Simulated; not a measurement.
# Cr2S2, PBE +U: a self-consistent calculation at fixed positions

Program: an electronic-structure code (development build), plane waves with its own PAW datasets. The cell is a known structure type with other elements put in, at an estimated volume. It was generated, and needn't be a real material.

## Input

Lengths are in Å, energies in eV and positions fractional. Keys for the starting density, mixing and convergence are left out.

```yaml
crystal:
  lattice:
    - [5.3077627, 2.65388135, 2.65388135]
    - [2.65388135, 5.3077627, 2.65388135]
    - [2.65388135, 2.65388135, 5.3077627]
  atoms:
    - { symbol: Cr, position: [0.0, 0.0, 0.0], spin: 3.0 }
    - { symbol: Cr, position: [0.5, 0.5, 0.5], spin: 3.0 }
    - { symbol: S, position: [0.25, 0.25, 0.25] }
    - { symbol: S, position: [0.75, 0.75, 0.75] }
kpoints:
  mp_grid: { grid: [6, 6, 6], shift: [0.0, 0.0, 0.0] }
magnetization:
  spin_polarized: true
scf:
  occupations: { method: fermi_dirac }
hamiltonian:
  pseudopotentials: { kind: paw }
  xc: pbe
  hubbard:
    sites: [{ species: Cr, l: d, u_eff: 6.62 }]
    projectors: all-electron-ortho-atomic
basis:
  ecutwfc: 420
```

## Result

- Free energy: -8556.5727 eV per cell, -2139.1432 eV per atom (its zero depends on the PAW datasets)
- Energy extrapolated to zero smearing: -8556.5593 eV per cell
- Valence electrons: 40
- k-points at the start of the run: 112 (the crystal's symmetry wasn't imposed)
- Spin: collinear
- Total spin moment of the cell: about 8.0 μB

Electrons near each atom are the smooth valence density's integral over a sphere (radii in Å: Cr 1.40, S 1.32). The spheres may overlap, only waves up to 11 Å⁻¹ are summed, and the values aren't ionic charges. The spin moments are the program's own, from other spheres that don't overlap.

| Atom | Electrons | Spin moment, μB |
|---|---|---|
| Cr 1 | 12.86 | 3.82 |
| Cr 2 | 12.86 | 3.82 |
| S 3 | 5.38 | -0.26 |
| S 4 | 5.38 | -0.26 |

Long-wave Fourier components of the smooth valence density, as the integral over the cell of the density times exp(-iG·r), in electrons:

| h k l | d, Å | Re | Im |
|---|---|---|---|
| 0 1 0 | 3.201 | -0.02 | 0.00 |
| 1 0 0 | 3.201 | 0.02 | 0.00 |
| 0 1 1 | 3.064 | 13.5 | 0.00 |
| 1 0 1 | 3.064 | 13.5 | 0.00 |
| 1 1 0 | 3.064 | 13.5 | 0.00 |
| 2 2 2 | 3.064 | 13.5 | 0.00 |
| 1 1 2 | 2.654 | 21.4 | 0.00 |
| 1 2 1 | 2.654 | 21.4 | 0.00 |
| 2 1 1 | 2.654 | 21.4 | 0.00 |
| 1 2 2 | 2.435 | -0.03 | 0.00 |
| 2 1 2 | 2.435 | 0.03 | 0.00 |
| 2 3 2 | 2.043 | -0.08 | 0.00 |
| 3 2 2 | 2.043 | 0.08 | 0.00 |
| 0 1 -1 | 1.877 | 13.6 | 0.00 |

A later search on this cell and these settings reached a lower state, so the state above isn't the ground state.
